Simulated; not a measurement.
# N6Li4Si2, PBE: a self-consistent calculation at fixed positions

Program: an electronic-structure code (development build), plane waves with its own PAW datasets. The cell is a known structure type with other elements put in, at an estimated volume. It was generated, and needn't be a real material.

## Input

Lengths are in Å, energies in eV and positions fractional. Keys for the starting density, mixing and convergence are left out.

```yaml
crystal:
  lattice:
    - [0.0, 5.506036, 0.0]
    - [4.776321, -2.753018, 0.0]
    - [0.0, 0.0, -4.771218]
  atoms:
    - { symbol: "N", position: [0.462, 0.282, 0.55] }
    - { symbol: "N", position: [0.538, 0.718, 0.05] }
    - { symbol: "N", position: [0.18, 0.718, 0.55] }
    - { symbol: "N", position: [0.82, 0.282, 0.05] }
    - { symbol: "N", position: [0.1, 0.0, 0.14] }
    - { symbol: "N", position: [0.9, 0.0, 0.64] }
    - { symbol: Li, position: [0.48, 0.32, 0.0] }
    - { symbol: Li, position: [0.52, 0.68, 0.5] }
    - { symbol: Li, position: [0.16, 0.68, 0.0] }
    - { symbol: Li, position: [0.84, 0.32, 0.5] }
    - { symbol: Si, position: [0.164, 0.0, 0.463] }
    - { symbol: Si, position: [0.836, 0.0, 0.963] }
kpoints:
  mp_grid: { grid: [4, 4, 4], shift: [0.0, 0.5, 0.0] }
magnetization:
  spin_polarized: false
scf:
  occupations: { method: fermi_dirac }
  lower_state_search: "off"
hamiltonian:
  pseudopotentials: { kind: paw }
  xc: pbe
basis:
  ecutwfc: 420
```

## Result

- Free energy: -4393.0616 eV per cell, -366.0885 eV per atom (its zero depends on the PAW datasets)
- Energy extrapolated to zero smearing: -4392.8995 eV per cell
- Valence electrons: 50
- k-points at the start of the run: 18
- Spin: not polarised

Electrons near each atom are the smooth valence density's integral over a sphere (radii in Å: N 1.02, Li 1.40, Si 1.40). The spheres may overlap, only waves up to 11 Å⁻¹ are summed, and the values aren't ionic charges.

| Atom | Electrons |
|---|---|
| N 1 | 4.78 |
| N 2 | 4.78 |
| N 3 | 4.78 |
| N 4 | 4.78 |
| N 5 | 5.22 |
| N 6 | 5.22 |
| Li 7 | 3.31 |
| Li 8 | 3.31 |
| Li 9 | 3.31 |
| Li 10 | 3.31 |
| Si 11 | 6.93 |
| Si 12 | 6.93 |

Long-wave Fourier components of the smooth valence density, as its integral over the cell times exp(-iG·r), in electrons:

| h k l | d, Å | Re | Im |
|---|---|---|---|
| 0 1 0 | 4.776 | 5.89 | 0.00 |
| 1 0 0 | 4.770 | 2.57 | 0.00 |
| 1 -1 0 | 4.770 | 2.57 | 0.00 |
| 1 0 1 | 3.373 | -1.37 | 3.64 |
| 1 0 -1 | 3.373 | 1.37 | 3.64 |
| 1 -1 1 | 3.373 | -1.37 | 3.64 |
| 1 -1 -1 | 3.373 | 1.37 | 3.64 |
| 1 1 0 | 2.756 | 14.1 | 0.00 |
| 1 -2 0 | 2.756 | 14.1 | 0.00 |
| 2 -1 0 | 2.753 | -11.2 | 0.00 |
| 0 2 0 | 2.388 | -7.39 | 0.00 |
| 1 1 1 | 2.387 | -5.37 | -3.51 |
| 1 1 -1 | 2.387 | 5.37 | -3.51 |
| 1 -2 1 | 2.387 | -5.37 | -3.51 |

This state isn't known to be the ground state.
